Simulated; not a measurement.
# V2Ca6N6, a composed functional: a self-consistent calculation at fixed positions

Program: an electronic-structure code (development build), plane waves with its own PAW datasets. The cell is disordered. It was generated, and needn't be a real material.

## Input

Lengths are in Å, energies in eV and positions fractional. Keys for the starting density, mixing and convergence are left out.

```yaml
crystal:
  lattice:
    - [5.86061, 0.45665, 0.265002]
    - [-0.173564, 5.917612, -0.640797]
    - [0.488291, -0.726771, 6.925696]
  atoms:
    - { symbol: V, position: [0.274063, 0.657958, 0.876334] }
    - { symbol: V, position: [0.644637, 0.731602, 0.07377] }
    - { symbol: Ca, position: [0.31761, 0.720294, 0.489879] }
    - { symbol: Ca, position: [0.802824, 0.778734, 0.547659] }
    - { symbol: Ca, position: [0.183568, 0.013311, 0.220359] }
    - { symbol: Ca, position: [0.360796, 0.238493, 0.604028] }
    - { symbol: Ca, position: [0.050256, 0.483378, 0.176048] }
    - { symbol: Ca, position: [0.588282, 0.311012, 0.214652] }
    - { symbol: "N", position: [0.901424, 0.531254, 0.831225] }
    - { symbol: "N", position: [0.35487, 0.250832, 0.953697] }
    - { symbol: "N", position: [0.598228, 0.982553, 0.356905] }
    - { symbol: "N", position: [0.226666, 0.013765, 0.827796] }
    - { symbol: "N", position: [0.969317, 0.880518, 0.839741] }
    - { symbol: "N", position: [0.898542, 0.258343, 0.453148] }
kpoints:
  mp_grid: { grid: [3, 3, 3], shift: [0.5, 0.0, 0.0] }
magnetization:
  spin_polarized: false
scf:
  occupations: { method: fermi_dirac }
  lower_state_search: "off"
hamiltonian:
  pseudopotentials: { kind: paw }
  xc: { exchange: { slater: 0.46, rpw86: 0.54 }, correlation: pbe }
basis:
  ecutwfc: 420
```

## Result

- Free energy: -18823.8790 eV per cell, -1344.5628 eV per atom (its zero depends on the PAW datasets)
- Energy extrapolated to zero smearing: -18823.6754 eV per cell
- Valence electrons: 116
- k-points at the start of the run: 14
- Spin: not polarised

Electrons near each atom are the smooth valence density's integral over a sphere (radii in Å: V 1.40, Ca 1.40, N 1.02). The spheres may overlap, only waves up to 11 Å⁻¹ are summed, and the values aren't ionic charges.

| Atom | Electrons |
|---|---|
| V 1 | 12.11 |
| V 2 | 11.96 |
| Ca 3 | 8.76 |
| Ca 4 | 8.61 |
| Ca 5 | 8.71 |
| Ca 6 | 8.72 |
| Ca 7 | 8.76 |
| Ca 8 | 8.71 |
| N 9 | 4.40 |
| N 10 | 4.62 |
| N 11 | 4.68 |
| N 12 | 4.65 |
| N 13 | 4.53 |
| N 14 | 4.40 |

Long-wave Fourier components of the smooth valence density, as its integral over the cell times exp(-iG·r), in electrons:

| h k l | d, Å | Re | Im |
|---|---|---|---|
| 0 0 1 | 6.774 | 6.50 | -5.97 |
| 1 0 0 | 5.838 | -4.57 | -13.2 |
| 0 1 0 | 5.806 | -2.47 | 14.3 |
| 0 1 -1 | 4.978 | 0.12 | 8.17 |
| 1 0 1 | 4.706 | 12.0 | 0.25 |
| 1 1 0 | 4.263 | -7.67 | 0.53 |
| 1 0 -1 | 4.184 | -10.7 | -9.15 |
| 0 1 1 | 3.998 | -17.0 | 5.34 |
| 1 -1 0 | 3.984 | 1.97 | -5.55 |
| 1 -1 1 | 3.843 | 5.91 | 2.48 |
| 1 1 -1 | 3.735 | 7.17 | -6.44 |
| 1 1 1 | 3.494 | -8.98 | -1.31 |
| 0 0 2 | 3.387 | 2.95 | 0.32 |
| 0 1 -2 | 3.251 | 2.44 | 8.73 |

This state isn't known to be the ground state.
